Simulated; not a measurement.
# GaAl, PBE: a self-consistent calculation at fixed positions

Program: an electronic-structure code (development build), plane waves with its own PAW datasets. The system is an isolated atom, molecule or cluster in a periodic box.

## Input

Lengths are in Å, energies in eV and positions fractional. Keys for the starting density, mixing and convergence are left out.

```yaml
crystal:
  lattice:
    - [7.841125, 0.0, 0.0]
    - [0.0, 9.712102, 0.0]
    - [0.0, 0.0, 9.07949]
  atoms:
    - { symbol: Ga, position: [0.864275, 0.993289, 0.198921] }
    - { symbol: Al, position: [0.542993, 0.052189, 0.333736] }
kpoints:
  mp_grid: { grid: [1, 1, 1], shift: [0.0, 0.0, 0.0] }
magnetization:
  spin_polarized: false
scf:
  occupations: { method: fermi_dirac }
  lower_state_search: "off"
hamiltonian:
  pseudopotentials: { kind: paw }
  xc: pbe
basis:
  ecutwfc: 420
```

## Result

- Free energy: -4315.9818 eV per cell, -2157.9909 eV per atom (its zero depends on the PAW datasets)
- Energy extrapolated to zero smearing: -4315.8278 eV per cell
- Valence electrons: 16
- k-points at the start of the run: 1
- Spin: not polarised

Electrons near each atom are the smooth valence density's integral over a sphere (radii in Å: Ga 1.40, Al 1.40). The spheres may overlap, only waves up to 11 Å⁻¹ are summed, and the values aren't ionic charges.

| Atom | Electrons |
|---|---|
| Ga 1 | 11.56 |
| Al 2 | 1.60 |

Long-wave Fourier components of the smooth valence density, as its integral over the cell times exp(-iG·r), in electrons:

| h k l | d, Å | Re | Im |
|---|---|---|---|
| 0 1 0 | 9.712 | 14.8 | -0.29 |
| 0 0 1 | 9.079 | 2.64 | -13.8 |
| 1 0 0 | 7.841 | 5.80 | 9.53 |
| 0 1 1 | 6.633 | 2.61 | -12.4 |
| 0 1 -1 | 6.633 | 2.84 | 13.4 |
| 1 1 0 | 6.101 | 5.68 | 10.0 |
| 1 -1 0 | 6.101 | 6.13 | 8.16 |
| 1 0 1 | 5.934 | 12.0 | -3.14 |
| 1 0 -1 | 5.934 | -5.25 | 8.16 |
| 1 1 1 | 5.064 | 12.0 | -3.17 |
| 1 1 -1 | 5.064 | -6.04 | 7.77 |
| 1 -1 1 | 5.064 | 10.8 | -3.31 |
| 1 -1 -1 | 5.064 | -4.30 | 8.49 |
| 0 2 0 | 4.856 | 12.2 | -0.01 |

This state isn't known to be the ground state.
